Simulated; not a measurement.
# Ta2O5, RPBE with spin-orbit coupling: a self-consistent calculation at fixed positions

Program: an electronic-structure code (development build), plane waves with its own PAW datasets. The cell is strained, with displaced atoms. It was generated, and needn't be a real material.

## Input

Lengths are in Å, energies in eV and positions fractional. Keys for the starting density, mixing and convergence are left out.

```yaml
crystal:
  lattice:
    - [2.55608939, 2.27237302, -0.06394951]
    - [2.5939624, -2.3144862, 0.02274537]
    - [1.84577551, 0.08785357, -5.54732642]
  atoms:
    - { symbol: Ta, position: [0.21083407, 0.22204584, 0.73632499] }
    - { symbol: Ta, position: [0.77558642, 0.78304454, 0.2686149] }
    - { symbol: O, position: [0.35846163, 0.03128965, 0.06655894] }
    - { symbol: O, position: [0.96994391, 0.64178359, 0.9338728] }
    - { symbol: O, position: [0.77036037, 0.41213661, 0.67256352] }
    - { symbol: O, position: [0.58549503, 0.23255488, 0.3194725] }
    - { symbol: O, position: [0.20354147, 0.80033539, 0.49935556] }
kpoints:
  mp_grid: { grid: [6, 5, 3], shift: [0.5, 0.5, 0.5] }
magnetization:
  noncollinear: true
  spin_orbit: true
scf:
  occupations: { method: fermi_dirac, width: 0.0224 }
hamiltonian:
  pseudopotentials: { kind: paw_fr }
  xc: rpbe
basis:
  ecutwfc: 420
```

## Result

- Free energy: -22779.7618 eV per cell, -3254.2517 eV per atom (its zero depends on the PAW datasets)
- Energy extrapolated to zero smearing: -22779.7618 eV per cell
- Valence electrons: 56
- k-points at the start of the run: 45
- Spin: spinor wavefunctions, with every site's spin moment under 0.01 μB

Electrons near each atom are the smooth valence density's integral over a sphere (radii in Å: Ta 1.40, O 0.95). The spheres may overlap, only waves up to 11 Å⁻¹ are summed, and the values aren't ionic charges.

| Atom | Electrons |
|---|---|
| Ta 1 | 12.30 |
| Ta 2 | 12.32 |
| O 3 | 5.81 |
| O 4 | 5.83 |
| O 5 | 6.09 |
| O 6 | 6.08 |
| O 7 | 5.87 |

Long-wave Fourier components of the smooth valence density, as its integral over the cell times exp(-iG·r), in electrons:

| h k l | d, Å | Re | Im |
|---|---|---|---|
| 0 0 1 | 5.529 | -2.28 | -0.13 |
| 0 1 0 | 3.385 | 2.39 | 0.04 |
| 1 0 0 | 3.294 | 2.42 | -0.12 |
| 1 0 1 | 3.196 | 10.9 | 6.35 |
| 0 1 1 | 3.180 | 10.9 | -6.29 |
| 0 0 2 | 2.765 | -6.55 | 0.13 |
| 0 1 -1 | 2.663 | -6.27 | 7.42 |
| 1 0 -1 | 2.566 | -6.01 | -7.99 |
| 1 1 1 | 2.555 | -1.75 | 0.30 |
| 1 1 0 | 2.436 | -7.86 | -0.33 |
| 1 0 2 | 2.433 | -1.22 | -7.25 |
| 0 1 2 | 2.384 | -1.70 | 7.47 |
| 1 -1 0 | 2.292 | -1.90 | -13.7 |
| 1 1 2 | 2.219 | -3.26 | -0.38 |

This state isn't known to be the ground state.
